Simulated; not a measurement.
# Sb4Ni2Pr2, PBE +U: a self-consistent calculation at fixed positions

Program: an electronic-structure code (development build), plane waves with its own PAW datasets. The cell is a known structure type with other elements put in, at an estimated volume. It was generated, and needn't be a real material.

## Input

Lengths are in Å, energies in eV and positions fractional. Keys for the starting density, mixing and convergence are left out.

```yaml
crystal:
  lattice:
    - [4.22756462, 0.0, 0.0]
    - [0.0, 4.22756462, 0.0]
    - [0.0, 0.0, 9.97978611]
  atoms:
    - { symbol: Sb, position: [0.25, 0.25, 0.6565] }
    - { symbol: Sb, position: [0.75, 0.75, 0.3435] }
    - { symbol: Ni, position: [0.75, 0.25, 0.0], spin: 2.0 }
    - { symbol: Ni, position: [0.25, 0.75, 0.0], spin: 2.0 }
    - { symbol: Pr, position: [0.25, 0.25, 0.2503], spin: 2.0 }
    - { symbol: Pr, position: [0.75, 0.75, 0.7497], spin: 2.0 }
    - { symbol: Sb, position: [0.75, 0.25, 0.5] }
    - { symbol: Sb, position: [0.25, 0.75, 0.5] }
kpoints:
  mp_grid: { grid: [4, 4, 2], shift: [0.0, 0.0, 0.5] }
magnetization:
  spin_polarized: true
  magnetic_field: -2.64
scf:
  occupations: { method: fermi_dirac }
hamiltonian:
  pseudopotentials: { kind: paw }
  xc: pbe
  hubbard:
    projectors: all-electron-ortho-atomic
    sites:
      - { species: Ni, l: d, u_eff: 2.95 }
      - { species: Pr, l: f, u_eff: 3.16 }
basis:
  ecutwfc: 420
```

## Result

- Free energy: -51474.2538 eV per cell, -6434.2817 eV per atom (its zero depends on the PAW datasets)
- Energy extrapolated to zero smearing: -51474.1535 eV per cell
- Valence electrons: 122
- k-points at the start of the run: 16 (the crystal's symmetry wasn't imposed)
- Spin: collinear
- Total spin moment of the cell: about -6.6 μB

Electrons near each atom are the smooth valence density's integral over a sphere (radii in Å: Sb 1.40, Ni 1.38, Pr 1.40). The spheres may overlap, only waves up to 11 Å⁻¹ are summed, and the values aren't ionic charges. The spin moments are the program's own, from other spheres that don't overlap.

| Atom | Electrons | Spin moment, μB |
|---|---|---|
| Sb 1 | 13.62 | -0.01 |
| Sb 2 | 13.62 | -0.01 |
| Ni 3 | 17.05 | -1.05 |
| Ni 4 | 17.05 | -1.05 |
| Pr 5 | 10.55 | -2.07 |
| Pr 6 | 10.55 | -2.07 |
| Sb 7 | 13.71 | -0.01 |
| Sb 8 | 13.71 | -0.01 |

Long-wave Fourier components of the smooth valence density, as its integral over the cell times exp(-iG·r), in electrons:

| h k l | d, Å | Re | Im |
|---|---|---|---|
| 0 0 1 | 9.980 | -9.00 | 0.00 |
| 0 0 2 | 4.990 | 28.4 | 0.00 |
| 0 1 1 | 3.893 | 2.62 | 0.00 |
| 0 1 -1 | 3.893 | -2.61 | 0.00 |
| 1 0 1 | 3.893 | 2.63 | 0.00 |
| 1 0 -1 | 3.893 | -2.63 | 0.00 |
| 0 0 3 | 3.327 | 28.3 | 0.00 |
| 0 1 2 | 3.226 | -17.1 | 0.00 |
| 0 1 -2 | 3.226 | 17.1 | 0.00 |
| 1 0 2 | 3.226 | -17.1 | 0.00 |
| 1 0 -2 | 3.226 | 17.1 | 0.00 |
| 1 1 0 | 2.989 | 15.9 | 0.00 |
| 1 -1 0 | 2.989 | -16.1 | 0.00 |
| 1 1 1 | 2.864 | 18.9 | 0.00 |

A later search on this cell and these settings reached a lower state, so the state above isn't the ground state. An open f shell has many self-consistent states, and a run often ends in a higher one.
